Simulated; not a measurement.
# NiN2C2S, a composed functional: a self-consistent calculation at fixed positions

Program: an electronic-structure code (development build), plane waves with its own PAW datasets. The cell is a crystal's, with a point defect. It was generated, and needn't be a real material.

## Input

Lengths are in Å, energies in eV and positions fractional. Keys for the starting density, mixing and convergence are left out.

```yaml
crystal:
  lattice:
    - [0.008083, 3.725826, -0.005768]
    - [5.406458, -1.851179, -0.008705]
    - [1.922402, 0.013508, -6.044538]
  atoms:
    - { symbol: Ni, position: [0.007599, 0.015744, 0.003575] }
    - { symbol: "N", position: [0.867857, 0.722737, 0.826671] }
    - { symbol: "N", position: [0.10743, 0.267638, 0.172297] }
    - { symbol: C, position: [0.742694, 0.530016, 0.801946] }
    - { symbol: C, position: [0.221645, 0.487751, 0.208157] }
    - { symbol: S, position: [0.600066, 0.238305, 0.744587] }
kpoints:
  mp_grid: { grid: [4, 2, 2], shift: [0, 0, 0] }
magnetization:
  spin_polarized: false
scf:
  occupations: { method: fermi_dirac }
hamiltonian:
  pseudopotentials: { kind: paw }
  xc: { preset: r2scan0, exx: 0.201 }
basis:
  ecutwfc: 500
```

## Result

The hybrid ran on the mesh above. Its free energy and density were then corrected to a 5×4×3 mesh, by adding the change that an r2SCAN run showed between the two meshes.

- Free energy: -8015.7950 eV per cell, -1335.9658 eV per atom (its zero depends on the PAW datasets)
- Valence electrons: 42
- k-points at the start of the run: 12
- Spin: not polarised

Electrons near each atom are the smooth valence density's integral over a sphere (radii in Å: Ni 1.38, N 1.02, C 1.06, S 1.32). The spheres may overlap, only waves up to 11 Å⁻¹ are summed, and the values aren't ionic charges.

| Atom | Electrons |
|---|---|
| Ni 1 | 17.13 |
| N 2 | 5.47 |
| N 3 | 5.12 |
| C 4 | 4.97 |
| C 5 | 3.99 |
| S 6 | 5.48 |

Long-wave Fourier components of the smooth valence density, as its integral over the cell times exp(-iG·r), in electrons:

| h k l | d, Å | Re | Im |
|---|---|---|---|
| 0 0 1 | 6.040 | 22.5 | 4.28 |
| 0 1 0 | 5.152 | 8.59 | -5.83 |
| 0 1 1 | 4.690 | 9.15 | -1.39 |
| 1 0 0 | 3.507 | 17.5 | 1.52 |
| 1 -1 0 | 3.500 | 16.9 | -1.35 |
| 0 1 -1 | 3.436 | 16.2 | -1.21 |
| 1 0 1 | 3.184 | 5.95 | -3.64 |
| 1 -1 -1 | 3.170 | 4.19 | 1.71 |
| 0 1 2 | 3.042 | 11.5 | 0.03 |
| 0 0 2 | 3.020 | 3.47 | -0.37 |
| 1 -1 1 | 2.904 | 25.6 | -0.06 |
| 1 0 -1 | 2.902 | 25.0 | 2.43 |
| 0 2 1 | 2.683 | 13.6 | -5.44 |
| 0 2 0 | 2.576 | 8.04 | -3.83 |

This state isn't known to be the ground state.
